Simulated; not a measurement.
# Y2Pd4Si4, LDA: a self-consistent calculation at fixed positions

Program: an electronic-structure code (development build), plane waves with its own PAW datasets. The cell is a slab in vacuum. It was generated, and needn't be a real material.

## Input

Lengths are in Å, energies in eV and positions fractional. Keys for the starting density, mixing and convergence are left out.

```yaml
crystal:
  lattice:
    - [4.261599, 0.0, 0.0]
    - [-0.031523, 4.228561, 0.0]
    - [0.0, 0.0, 23.096681]
  atoms:
    - { symbol: "Y", position: [0.427615, 0.431229, 0.193809] }
    - { symbol: "Y", position: [0.935593, 0.905591, 0.409532] }
    - { symbol: Pd, position: [0.91403, 0.427509, 0.083874] }
    - { symbol: Pd, position: [0.443061, 0.933638, 0.297694] }
    - { symbol: Pd, position: [0.424193, 0.92278, 0.080062] }
    - { symbol: Pd, position: [0.960446, 0.411892, 0.301651] }
    - { symbol: Si, position: [0.424766, 0.426262, 0.028133] }
    - { symbol: Si, position: [0.951145, 0.918211, 0.249183] }
    - { symbol: Si, position: [0.935865, 0.921027, 0.14067] }
    - { symbol: Si, position: [0.436466, 0.420118, 0.357485] }
kpoints:
  mp_grid: { grid: [4, 4, 1], shift: [0.5, 0.0, 0.0] }
magnetization:
  spin_polarized: false
scf:
  occupations: { method: fermi_dirac }
  lower_state_search: "off"
hamiltonian:
  pseudopotentials: { kind: paw }
  xc: lda
basis:
  ecutwfc: 420
```

## Result

- Free energy: -37308.9661 eV per cell, -3730.8966 eV per atom (its zero depends on the PAW datasets)
- Energy extrapolated to zero smearing: -37308.8733 eV per cell
- Valence electrons: 110
- k-points at the start of the run: 8
- Spin: not polarised

Electrons near each atom are the smooth valence density's integral over a sphere (radii in Å: Y 1.40, Pd 1.40, Si 1.40). The spheres may overlap, only waves up to 11 Å⁻¹ are summed, and the values aren't ionic charges.

| Atom | Electrons |
|---|---|
| Y 1 | 8.77 |
| Y 2 | 8.70 |
| Pd 3 | 17.40 |
| Pd 4 | 17.53 |
| Pd 5 | 17.40 |
| Pd 6 | 17.53 |
| Si 7 | 3.23 |
| Si 8 | 3.65 |
| Si 9 | 3.44 |
| Si 10 | 3.36 |

Long-wave Fourier components of the smooth valence density, as its integral over the cell times exp(-iG·r), in electrons:

| h k l | d, Å | Re | Im |
|---|---|---|---|
| 0 0 1 | 23.097 | 18.7 | -78.2 |
| 0 0 2 | 11.548 | -15.7 | -8.12 |
| 0 0 3 | 7.699 | 23.8 | -19.7 |
| 0 0 4 | 5.774 | -9.42 | -44.9 |
| 0 0 5 | 4.619 | -38.2 | -16.4 |
| 1 0 0 | 4.261 | 0.19 | -1.40 |
| 0 1 0 | 4.229 | 0.03 | -0.32 |
| 1 0 1 | 4.191 | -9.72 | -1.75 |
| 1 0 -1 | 4.191 | -5.91 | -2.74 |
| 0 1 1 | 4.159 | -7.73 | -1.89 |
| 0 1 -1 | 4.159 | -5.00 | -3.60 |
| 1 0 2 | 3.998 | 1.43 | 11.0 |
| 1 0 -2 | 3.998 | 4.78 | -4.15 |
| 0 1 2 | 3.971 | 0.77 | 10.4 |

This state isn't known to be the ground state.
